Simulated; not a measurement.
# Sb2YbMg2, LDA: a self-consistent calculation at fixed positions

Program: an electronic-structure code (development build), plane waves with its own PAW datasets. The cell is strained, with displaced atoms. It was generated, and needn't be a real material.

## Input

Lengths are in Å, energies in eV and positions fractional. Keys for the starting density, mixing and convergence are left out.

```yaml
crystal:
  lattice:
    - [4.735222, -0.039306, -0.076019]
    - [-2.401651, 4.174275, -0.006993]
    - [-0.123266, -0.084261, 7.526348]
  atoms:
    - { symbol: Sb, position: [0.690414, 0.280508, 0.207735] }
    - { symbol: Sb, position: [0.365648, 0.658684, 0.757739] }
    - { symbol: Yb, position: [0.975716, 0.01946, 0.017201] }
    - { symbol: Mg, position: [0.695277, 0.375347, 0.660807] }
    - { symbol: Mg, position: [0.332787, 0.664143, 0.379236] }
kpoints:
  mp_grid: { grid: [5, 4, 3], shift: [0.5, 0.5, 0.0] }
magnetization:
  spin_polarized: false
scf:
  occupations: { method: fermi_dirac }
  lower_state_search: "off"
hamiltonian:
  pseudopotentials: { kind: paw }
  xc: lda
basis:
  ecutwfc: 420
```

## Result

- Free energy: -30038.0598 eV per cell, -6007.6120 eV per atom (its zero depends on the PAW datasets)
- Energy extrapolated to zero smearing: -30038.0375 eV per cell
- Valence electrons: 74
- k-points at the start of the run: 30
- Spin: not polarised

Electrons near each atom are the smooth valence density's integral over a sphere (radii in Å: Sb 1.40, Yb 1.40, Mg 1.40). The spheres may overlap, only waves up to 11 Å⁻¹ are summed, and the values aren't ionic charges.

| Atom | Electrons |
|---|---|
| Sb 1 | 13.29 |
| Sb 2 | 13.29 |
| Yb 3 | 22.11 |
| Mg 4 | 8.87 |
| Mg 5 | 8.82 |

Long-wave Fourier components of the smooth valence density, as its integral over the cell times exp(-iG·r), in electrons:

| h k l | d, Å | Re | Im |
|---|---|---|---|
| 0 0 1 | 7.522 | 14.8 | -0.49 |
| 0 1 0 | 4.153 | 1.07 | -2.75 |
| 1 -1 0 | 4.143 | -1.28 | 9.80 |
| 1 0 0 | 4.082 | 0.80 | 5.55 |
| 0 0 2 | 3.761 | -4.56 | -7.57 |
| 0 1 -1 | 3.671 | 32.7 | 1.21 |
| 1 -1 -1 | 3.656 | 23.7 | -0.84 |
| 1 0 -1 | 3.648 | 14.0 | 10.7 |
| 1 -1 1 | 3.602 | 15.0 | 6.37 |
| 0 1 1 | 3.602 | 13.2 | -13.9 |
| 1 0 1 | 3.530 | 26.8 | 1.18 |
| 1 0 -2 | 2.822 | 7.56 | 2.40 |
| 0 1 -2 | 2.820 | 38.8 | 2.76 |
| 1 -1 -2 | 2.809 | 37.9 | 3.68 |

This state isn't known to be the ground state.
